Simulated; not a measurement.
# K2C2, Hartree-Fock: a self-consistent calculation at fixed positions

Program: an electronic-structure code (development build), plane waves with its own PAW datasets. The cell is a known structure type with other elements put in, at an estimated volume. It was generated, and needn't be a real material.

## Input

Lengths are in Å, energies in eV and positions fractional. Keys for the starting density, mixing and convergence are left out.

```yaml
crystal:
  lattice:
    - [-2.404369, 3.673559, 3.091306]
    - [4.808737, 0.0, 0.0]
    - [2.404369, 3.673559, -3.091306]
  atoms:
    - { symbol: K, position: [0.2446, 0.0, 0.2446] }
    - { symbol: K, position: [0.7554, 0.0, 0.7554] }
    - { symbol: C, position: [0.3886, 0.3886, 0.6114] }
    - { symbol: C, position: [0.6114, 0.6114, 0.3886] }
kpoints:
  mp_grid: { grid: [2, 3, 2], shift: [0, 0, 0] }
magnetization:
  spin_polarized: false
scf:
  occupations: { method: fermi_dirac, width: 0.016 }
hamiltonian:
  pseudopotentials: { kind: paw }
  xc: hf
basis:
  ecutwfc: 420
```

## Result

The hybrid ran on the mesh above. Its free energy and density were then corrected to a 4×5×4 mesh, by adding the change that a PBE run showed between the two meshes.

- Free energy: -3533.8915 eV per cell, -883.4729 eV per atom (its zero depends on the PAW datasets)
- Valence electrons: 26
- k-points at the start of the run: 6
- Spin: not polarised

Electrons near each atom are the smooth valence density's integral over a sphere (radii in Å: K 1.40, C 1.06). The spheres may overlap, only waves up to 11 Å⁻¹ are summed, and the values aren't ionic charges.

| Atom | Electrons |
|---|---|
| K 1 | 7.83 |
| K 2 | 7.83 |
| C 3 | 3.88 |
| C 4 | 3.88 |

Long-wave Fourier components of the smooth valence density, as its integral over the cell times exp(-iG·r), in electrons:

| h k l | d, Å | Re | Im |
|---|---|---|---|
| 0 0 1 | 4.731 | -4.72 | 0.00 |
| 1 0 0 | 4.731 | -4.72 | 0.00 |
| 0 1 1 | 4.024 | 6.74 | 0.00 |
| 1 -1 0 | 4.024 | 6.74 | 0.00 |
| 0 1 0 | 3.796 | 7.65 | 0.00 |
| 1 -1 -1 | 3.796 | 7.65 | 0.00 |
| 1 0 1 | 3.674 | -5.97 | 0.00 |
| 1 0 -1 | 3.091 | 11.1 | 0.00 |
| 0 1 2 | 2.640 | -11.8 | 0.00 |
| 1 1 1 | 2.640 | -11.8 | 0.00 |
| 1 -1 1 | 2.640 | -11.8 | 0.00 |
| 2 -1 0 | 2.640 | -11.8 | 0.00 |
| 0 1 -1 | 2.451 | 0.71 | 0.00 |
| 1 -1 -2 | 2.451 | 0.71 | 0.00 |

This state isn't known to be the ground state.
